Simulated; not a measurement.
# SnTiCo2, PBE with spin-orbit coupling: a self-consistent calculation at fixed positions

Program: an electronic-structure code (development build), plane waves with its own PAW datasets. The cell is strained, with displaced atoms. It was generated, and needn't be a real material.

## Input

Lengths are in Å, energies in eV and positions fractional. Keys for the starting density, mixing and convergence are left out.

```yaml
crystal:
  lattice:
    - [-0.103712, 3.127645, 3.125459]
    - [3.038897, -0.029584, 3.051331]
    - [2.998237, 3.012857, 0.011076]
  atoms:
    - { symbol: Sn, position: [0.984887, 0.014496, 0.98903] }
    - { symbol: Ti, position: [0.5465, 0.490494, 0.493725] }
    - { symbol: Co, position: [0.232095, 0.280214, 0.370614] }
    - { symbol: Co, position: [0.759195, 0.707335, 0.782055] }
kpoints:
  mp_grid: { grid: [5, 5, 5], shift: [0.0, 0.0, 0.5] }
magnetization:
  noncollinear: true
  spin_orbit: true
scf:
  occupations: { method: fermi_dirac }
hamiltonian:
  pseudopotentials: { kind: paw_fr }
  xc: pbe
basis:
  ecutwfc: 420
```

## Result

- Free energy: -18778.9606 eV per cell, -4694.7401 eV per atom (its zero depends on the PAW datasets)
- Energy extrapolated to zero smearing: -18778.8957 eV per cell
- Valence electrons: 60
- k-points at the start of the run: 63
- Spin: spinor wavefunctions, with every site's spin moment under 0.01 μB

Electrons near each atom are the smooth valence density's integral over a sphere (radii in Å: Sn 1.40, Ti 1.40, Co 1.39). The spheres may overlap, only waves up to 11 Å⁻¹ are summed, and the values aren't ionic charges.

| Atom | Electrons |
|---|---|
| Sn 1 | 12.72 |
| Ti 2 | 11.07 |
| Co 3 | 17.07 |
| Co 4 | 16.89 |

Long-wave Fourier components of the smooth valence density, as the integral over the cell of the density times exp(-iG·r), in electrons:

| h k l | d, Å | Re | Im |
|---|---|---|---|
| 1 0 0 | 3.668 | 3.81 | 3.41 |
| 0 1 0 | 3.553 | -5.18 | -1.59 |
| 1 1 1 | 3.507 | 11.4 | -2.27 |
| 0 0 1 | 3.491 | -5.62 | 3.76 |
| 1 0 1 | 3.082 | -7.18 | 10.6 |
| 1 1 0 | 3.082 | -9.75 | -3.43 |
| 0 1 1 | 3.067 | -4.47 | 10.2 |
| 1 -1 0 | 2.226 | 30.9 | -1.02 |
| 2 1 1 | 2.209 | 28.7 | -8.88 |
| 1 0 -1 | 2.196 | 27.8 | 7.81 |
| 1 2 1 | 2.153 | 25.9 | -6.71 |
| 0 1 -1 | 2.150 | 28.5 | 9.29 |
| 1 1 2 | 2.125 | 20.2 | -11.9 |
| 2 0 1 | 1.899 | 2.68 | 2.74 |

This state isn't known to be the ground state.
